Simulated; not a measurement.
# Br4Rb2I2Pd, PBE: a self-consistent calculation at fixed positions

Program: an electronic-structure code (development build), plane waves with its own PAW datasets. The cell matches entry 1535202 of the Crystallography Open Database, at 1.047 times its volume per atom.

## Input

Lengths are in Å, energies in eV and positions fractional. Keys for the starting density, mixing and convergence are left out.

```yaml
crystal:
  lattice:
    - [-4.270171, 4.270171, 4.581425]
    - [4.270171, -4.270171, 4.581425]
    - [4.270171, 4.270171, -4.581425]
  atoms:
    - { symbol: Br, position: [0.2043, 0.2043, 0.4086] }
    - { symbol: Br, position: [0.2043, 0.7957, 0.0] }
    - { symbol: Br, position: [0.7957, 0.7957, 0.5914] }
    - { symbol: Br, position: [0.7957, 0.2043, 0.0] }
    - { symbol: Rb, position: [0.25, 0.75, 0.5] }
    - { symbol: Rb, position: [0.75, 0.25, 0.5] }
    - { symbol: I, position: [0.3473, 0.3473, 0.0] }
    - { symbol: I, position: [0.6527, 0.6527, 0.0] }
    - { symbol: Pd, position: [0.0, 0.0, 0.0] }
kpoints:
  mp_grid: { grid: [3, 3, 3], shift: [0.0, 0.0, 0.0] }
magnetization:
  spin_polarized: false
scf:
  occupations: { method: fermi_dirac }
  lower_state_search: "off"
hamiltonian:
  pseudopotentials: { kind: paw }
  xc: pbe
basis:
  ecutwfc: 420
```

## Result

- Free energy: -39674.3359 eV per cell, -4408.2595 eV per atom (its zero depends on the PAW datasets)
- Energy extrapolated to zero smearing: -39674.3323 eV per cell
- Valence electrons: 98
- k-points at the start of the run: 6
- Spin: not polarised

Electrons near each atom are the smooth valence density's integral over a sphere (radii in Å: Br 1.40, Rb 1.40, I 1.40, Pd 1.40). The spheres may overlap, only waves up to 11 Å⁻¹ are summed, and the values aren't ionic charges.

| Atom | Electrons |
|---|---|
| Br 1 | 6.08 |
| Br 2 | 6.08 |
| Br 3 | 6.08 |
| Br 4 | 6.08 |
| Rb 5 | 7.42 |
| Rb 6 | 7.42 |
| I 7 | 15.02 |
| I 8 | 15.02 |
| Pd 9 | 17.28 |

Long-wave Fourier components of the smooth valence density, as its integral over the cell times exp(-iG·r), in electrons:

| h k l | d, Å | Re | Im |
|---|---|---|---|
| 1 0 0 | 6.247 | 5.60 | 0.00 |
| 1 0 -1 | 6.247 | 5.60 | 0.00 |
| 0 1 0 | 6.247 | 5.60 | 0.00 |
| 0 1 -1 | 6.247 | 5.60 | 0.00 |
| 0 0 1 | 6.039 | 33.0 | 0.00 |
| 1 -1 0 | 6.039 | 33.0 | 0.00 |
| 1 1 -1 | 4.581 | 12.5 | 0.00 |
| 1 -1 1 | 4.270 | 35.9 | 0.00 |
| 1 -1 -1 | 4.270 | 35.9 | 0.00 |
| 1 1 0 | 3.650 | 16.6 | 0.00 |
| 1 1 -2 | 3.650 | 16.6 | 0.00 |
| 2 0 -1 | 3.650 | 16.6 | 0.00 |
| 0 2 -1 | 3.650 | 16.6 | 0.00 |
| 0 1 1 | 3.525 | -3.75 | 0.00 |

This state isn't known to be the ground state.
